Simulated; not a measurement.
# N2Nb2Cr2, HSE06: a self-consistent calculation at fixed positions

Program: an electronic-structure code (development build), plane waves with its own PAW datasets. The cell is strained, with displaced atoms. It was generated, and needn't be a real material.

## Input

Lengths are in Å, energies in eV and positions fractional. Keys for the starting density, mixing and convergence are left out.

```yaml
crystal:
  lattice:
    - [2.963786, 0.001318, 0.023411]
    - [0.001318, 2.960729, -0.038962]
    - [0.056975, -0.09482, 7.120437]
  atoms:
    - { symbol: "N", position: [0.996172, 0.49314, 0.349259] }
    - { symbol: "N", position: [0.495155, 0.999659, 0.654603] }
    - { symbol: Nb, position: [0.005663, 0.506587, 0.670482], spin: 1.0 }
    - { symbol: Nb, position: [0.502067, 0.990709, 0.331839], spin: -1.0 }
    - { symbol: Cr, position: [4.0e-06, 0.485376, 0.086702], spin: 3.0 }
    - { symbol: Cr, position: [0.515178, 0.995902, 0.912874], spin: -3.0 }
kpoints:
  mp_grid: { grid: [6, 6, 3], shift: [0, 0, 0] }
magnetization:
  spin_polarized: true
scf:
  occupations: { method: fermi_dirac, width: 0.0306 }
hamiltonian:
  pseudopotentials: { kind: paw }
  xc: hse06
basis:
  ecutwfc: 420
```

## Result

- Free energy: -16632.6988 eV per cell, -2772.1165 eV per atom (its zero depends on the PAW datasets)
- Energy extrapolated to zero smearing: -16632.6952 eV per cell
- Valence electrons: 64
- k-points at the start of the run: 56
- Spin: collinear
- Total spin moment of the cell: about 0.1 μB

Electrons near each atom are the smooth valence density's integral over a sphere (radii in Å: N 1.02, Nb 1.40, Cr 1.40). The spheres may overlap, only waves up to 11 Å⁻¹ are summed, and the values aren't ionic charges. The spin moments are the program's own, from other spheres that don't overlap.

| Atom | Electrons | Spin moment, μB |
|---|---|---|
| N 1 | 5.33 | 0.02 |
| N 2 | 5.35 | -0.02 |
| Nb 3 | 12.03 | 0.25 |
| Nb 4 | 12.00 | -0.22 |
| Cr 5 | 14.29 | 1.64 |
| Cr 6 | 14.36 | -1.58 |

Long-wave Fourier components of the smooth valence density, as the integral over the cell of the density times exp(-iG·r), in electrons:

| h k l | d, Å | Re | Im |
|---|---|---|---|
| 0 0 1 | 7.118 | 5.75 | 0.18 |
| 0 0 2 | 3.559 | -1.48 | 0.21 |
| 1 0 0 | 2.963 | 0.05 | 0.73 |
| 0 1 0 | 2.960 | 0.03 | -0.07 |
| 0 1 -1 | 2.759 | 0.58 | -4.33 |
| 1 0 1 | 2.751 | 0.03 | -2.81 |
| 1 0 -1 | 2.720 | 0.09 | 4.42 |
| 0 1 1 | 2.708 | -0.56 | 2.94 |
| 0 0 3 | 2.373 | 14.0 | -0.41 |
| 0 1 -2 | 2.306 | 0.73 | -17.0 |
| 1 0 2 | 2.295 | -0.93 | -16.0 |
| 1 0 -2 | 2.260 | 1.01 | 16.5 |
| 0 1 2 | 2.247 | -0.76 | 15.6 |
| 1 1 0 | 2.095 | -26.3 | -0.25 |

This state isn't known to be the ground state. A hybrid can settle in a wrong state on a partly filled d or f shell, so these values are doubtful.
